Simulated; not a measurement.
# KSe2In, a composed functional: a self-consistent calculation at fixed positions

Program: an electronic-structure code (development build), plane waves with its own PAW datasets. The cell is a known structure type with other elements put in, then strained and with its atoms displaced. It was generated, and needn't be a real material.

## Input

Lengths are in Å, energies in eV and positions fractional. Keys for the starting density, mixing and convergence are left out.

```yaml
crystal:
  lattice:
    - [3.675421, 0.006621, 0.006058]
    - [-1.831976, 3.200741, -0.011649]
    - [-1.821707, 1.041553, 8.610197]
  atoms:
    - { symbol: K, position: [0.547413, 0.51087, 0.501002] }
    - { symbol: Se, position: [0.141447, 0.70517, 0.743603] }
    - { symbol: Se, position: [0.815545, 0.34818, 0.208955] }
    - { symbol: In, position: [0.031535, 0.009575, 0.025359] }
kpoints:
  mp_grid: { grid: [6, 6, 2], shift: [0.0, 0.5, 0.0] }
magnetization:
  spin_polarized: false
scf:
  occupations: { method: fermi_dirac }
  lower_state_search: "off"
hamiltonian:
  pseudopotentials: { kind: paw }
  xc: { exchange: { rpw86: 0.15, slater: 0.85 }, correlation: pbe }
basis:
  ecutwfc: 420
```

## Result

- Free energy: -17664.7042 eV per cell, -4416.1760 eV per atom (its zero depends on the PAW datasets)
- Energy extrapolated to zero smearing: -17664.6725 eV per cell
- Valence electrons: 54
- k-points at the start of the run: 36
- Spin: not polarised

Electrons near each atom are the smooth valence density's integral over a sphere (radii in Å: K 1.40, Se 1.40, In 1.40). The spheres may overlap, only waves up to 11 Å⁻¹ are summed, and the values aren't ionic charges.

| Atom | Electrons |
|---|---|
| K 1 | 7.97 |
| Se 2 | 14.81 |
| Se 3 | 15.07 |
| In 4 | 11.40 |

Long-wave Fourier components of the smooth valence density, as the integral over the cell of the density times exp(-iG·r), in electrons:

| h k l | d, Å | Re | Im |
|---|---|---|---|
| 0 0 1 | 8.616 | 6.91 | -1.27 |
| 0 0 2 | 4.308 | -9.00 | -10.6 |
| 0 1 0 | 3.182 | -7.13 | 1.49 |
| 1 0 0 | 3.169 | 14.2 | 1.61 |
| 1 -1 -1 | 3.157 | -1.88 | 0.60 |
| 0 1 1 | 3.106 | -8.19 | -1.67 |
| 1 0 -1 | 3.100 | -4.86 | -1.51 |
| 1 -1 0 | 3.095 | -8.35 | -8.82 |
| 0 1 -1 | 2.877 | 29.0 | -5.21 |
| 0 0 3 | 2.872 | -4.52 | -6.15 |
| 1 0 1 | 2.863 | 29.6 | 1.38 |
| 1 -1 -2 | 2.849 | 31.6 | 0.32 |
| 1 -1 1 | 2.717 | 1.87 | -1.04 |
| 0 1 2 | 2.717 | 6.41 | -1.55 |

This state isn't known to be the ground state.
